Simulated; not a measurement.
# KF6RhRb2, PBE: a self-consistent calculation at fixed positions

Program: an electronic-structure code (development build), plane waves with its own PAW datasets. The cell matches entry 1539954 of the Crystallography Open Database, at 1.003 times its volume per atom.

## Input

Lengths are in Å, energies in eV and positions fractional. Keys for the starting density, mixing and convergence are left out.

```yaml
crystal:
  lattice:
    - [0.0, 4.442511, 4.442511]
    - [4.442511, 0.0, 4.442511]
    - [4.442511, 4.442511, 0.0]
  atoms:
    - { symbol: K, position: [0.5, 0.5, 0.5] }
    - { symbol: F, position: [0.776, 0.224, 0.224] }
    - { symbol: F, position: [0.224, 0.776, 0.224] }
    - { symbol: F, position: [0.224, 0.776, 0.776] }
    - { symbol: F, position: [0.776, 0.224, 0.776] }
    - { symbol: F, position: [0.224, 0.224, 0.776] }
    - { symbol: F, position: [0.776, 0.776, 0.224] }
    - { symbol: Rh, position: [0.0, 0.0, 0.0] }
    - { symbol: Rb, position: [0.25, 0.25, 0.25] }
    - { symbol: Rb, position: [0.75, 0.75, 0.75] }
kpoints:
  mp_grid: { grid: [4, 4, 4], shift: [0.0, 0.0, 0.0] }
magnetization:
  spin_polarized: false
scf:
  occupations: { method: fermi_dirac }
  lower_state_search: "off"
hamiltonian:
  pseudopotentials: { kind: paw }
  xc: pbe
basis:
  ecutwfc: 420
```

## Result

- Free energy: -19332.5687 eV per cell, -1933.2569 eV per atom (its zero depends on the PAW datasets)
- Energy extrapolated to zero smearing: -19332.5687 eV per cell
- Valence electrons: 86
- k-points at the start of the run: 8
- Spin: not polarised

Electrons near each atom are the smooth valence density's integral over a sphere (radii in Å: K 1.40, F 0.96, Rh 1.40, Rb 1.40). The spheres may overlap, only waves up to 11 Å⁻¹ are summed, and the values aren't ionic charges.

| Atom | Electrons |
|---|---|
| K 1 | 7.96 |
| F 2 | 6.70 |
| F 3 | 6.70 |
| F 4 | 6.70 |
| F 5 | 6.70 |
| F 6 | 6.70 |
| F 7 | 6.70 |
| Rh 8 | 16.62 |
| Rb 9 | 7.44 |
| Rb 10 | 7.44 |

Long-wave Fourier components of the smooth valence density, as its integral over the cell times exp(-iG·r), in electrons:

| h k l | d, Å | Re | Im |
|---|---|---|---|
| 0 0 1 | 5.130 | 13.4 | 0.00 |
| 0 1 0 | 5.130 | 13.4 | 0.00 |
| 1 0 0 | 5.130 | 13.4 | 0.00 |
| 1 1 1 | 5.130 | 13.4 | 0.00 |
| 0 1 1 | 4.442 | 21.3 | 0.00 |
| 1 0 1 | 4.442 | 21.3 | 0.00 |
| 1 1 0 | 4.442 | 21.3 | 0.00 |
| 1 2 1 | 3.141 | 14.9 | 0.00 |
| 2 1 1 | 3.141 | 14.9 | 0.00 |
| 0 1 -1 | 3.141 | 14.9 | 0.00 |
| 1 0 -1 | 3.141 | 14.9 | 0.00 |
| 1 1 2 | 3.141 | 14.9 | 0.00 |
| 1 -1 0 | 3.141 | 14.9 | 0.00 |
| 0 1 2 | 2.679 | 3.50 | 0.00 |

This state isn't known to be the ground state.
